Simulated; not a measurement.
# O6F2K6C2, PBE: a self-consistent calculation at fixed positions

Program: an electronic-structure code (development build), plane waves with its own PAW datasets. The cell is strained, with displaced atoms. It was generated, and needn't be a real material.

## Input

Lengths are in Å, energies in eV and positions fractional. Keys for the starting density, mixing and convergence are left out.

```yaml
crystal:
  lattice:
    - [3.606647, 1.935309, 5.409567]
    - [-3.917016, 2.065594, 5.569192]
    - [-0.042355, -4.140616, 5.544136]
  atoms:
    - { symbol: O, position: [0.947104, 0.757957, 0.547902] }
    - { symbol: O, position: [0.585647, 0.913806, 0.757857] }
    - { symbol: O, position: [0.742202, 0.592741, 0.916316] }
    - { symbol: O, position: [0.074431, 0.252445, 0.427203] }
    - { symbol: O, position: [0.437713, 0.07728, 0.233423] }
    - { symbol: O, position: [0.245986, 0.424391, 0.084422] }
    - { symbol: F, position: [0.006986, 0.990356, 0.000281] }
    - { symbol: F, position: [0.509568, 0.506606, 0.490054] }
    - { symbol: K, position: [0.317385, 0.75256, 0.201168] }
    - { symbol: K, position: [0.166234, 0.32145, 0.756191] }
    - { symbol: K, position: [0.733985, 0.18749, 0.316198] }
    - { symbol: K, position: [0.690507, 0.254021, 0.8063] }
    - { symbol: K, position: [0.827591, 0.677963, 0.244994] }
    - { symbol: K, position: [0.255764, 0.818309, 0.682531] }
    - { symbol: C, position: [0.752259, 0.754908, 0.752461] }
    - { symbol: C, position: [0.260176, 0.249397, 0.247928] }
kpoints:
  mp_grid: { grid: [3, 3, 3], shift: [0.0, 0.0, 0.5] }
magnetization:
  spin_polarized: false
scf:
  occupations: { method: fermi_dirac }
  lower_state_search: "off"
hamiltonian:
  pseudopotentials: { kind: paw }
  xc: pbe
basis:
  ecutwfc: 420
```

## Result

- Free energy: -14760.2729 eV per cell, -922.5171 eV per atom (its zero depends on the PAW datasets)
- Energy extrapolated to zero smearing: -14760.2729 eV per cell
- Valence electrons: 112
- k-points at the start of the run: 14
- Spin: not polarised

Electrons near each atom are the smooth valence density's integral over a sphere (radii in Å: O 0.95, F 0.96, K 1.40, C 1.06). The spheres may overlap, only waves up to 11 Å⁻¹ are summed, and the values aren't ionic charges.

| Atom | Electrons |
|---|---|
| O 1 | 5.79 |
| O 2 | 6.06 |
| O 3 | 6.11 |
| O 4 | 5.95 |
| O 5 | 5.91 |
| O 6 | 6.02 |
| F 7 | 6.71 |
| F 8 | 6.72 |
| K 9 | 7.91 |
| K 10 | 7.88 |
| K 11 | 7.87 |
| K 12 | 7.89 |
| K 13 | 7.91 |
| K 14 | 7.88 |
| C 15 | 6.28 |
| C 16 | 6.02 |

Long-wave Fourier components of the smooth valence density, as the integral over the cell of the density times exp(-iG·r), in electrons:

| h k l | d, Å | Re | Im |
|---|---|---|---|
| 0 1 0 | 6.118 | -0.18 | 1.45 |
| 1 0 0 | 5.805 | 0.53 | 0.38 |
| 0 0 1 | 5.788 | -0.53 | -1.44 |
| 1 1 1 | 5.503 | 0.06 | 0.46 |
| 0 1 1 | 5.126 | -1.19 | 0.34 |
| 1 0 1 | 5.047 | -3.71 | 1.23 |
| 1 1 0 | 4.882 | -2.03 | 0.10 |
| 1 -1 0 | 3.757 | 5.22 | -0.39 |
| 0 1 -1 | 3.650 | 6.87 | -0.74 |
| 1 0 -1 | 3.540 | 6.49 | -0.86 |
| 1 2 1 | 3.531 | 27.1 | -2.46 |
| 1 1 2 | 3.455 | 24.9 | 1.09 |
| 2 1 1 | 3.384 | 26.0 | -0.62 |
| 1 -1 1 | 3.179 | -0.84 | 0.73 |

This state isn't known to be the ground state.
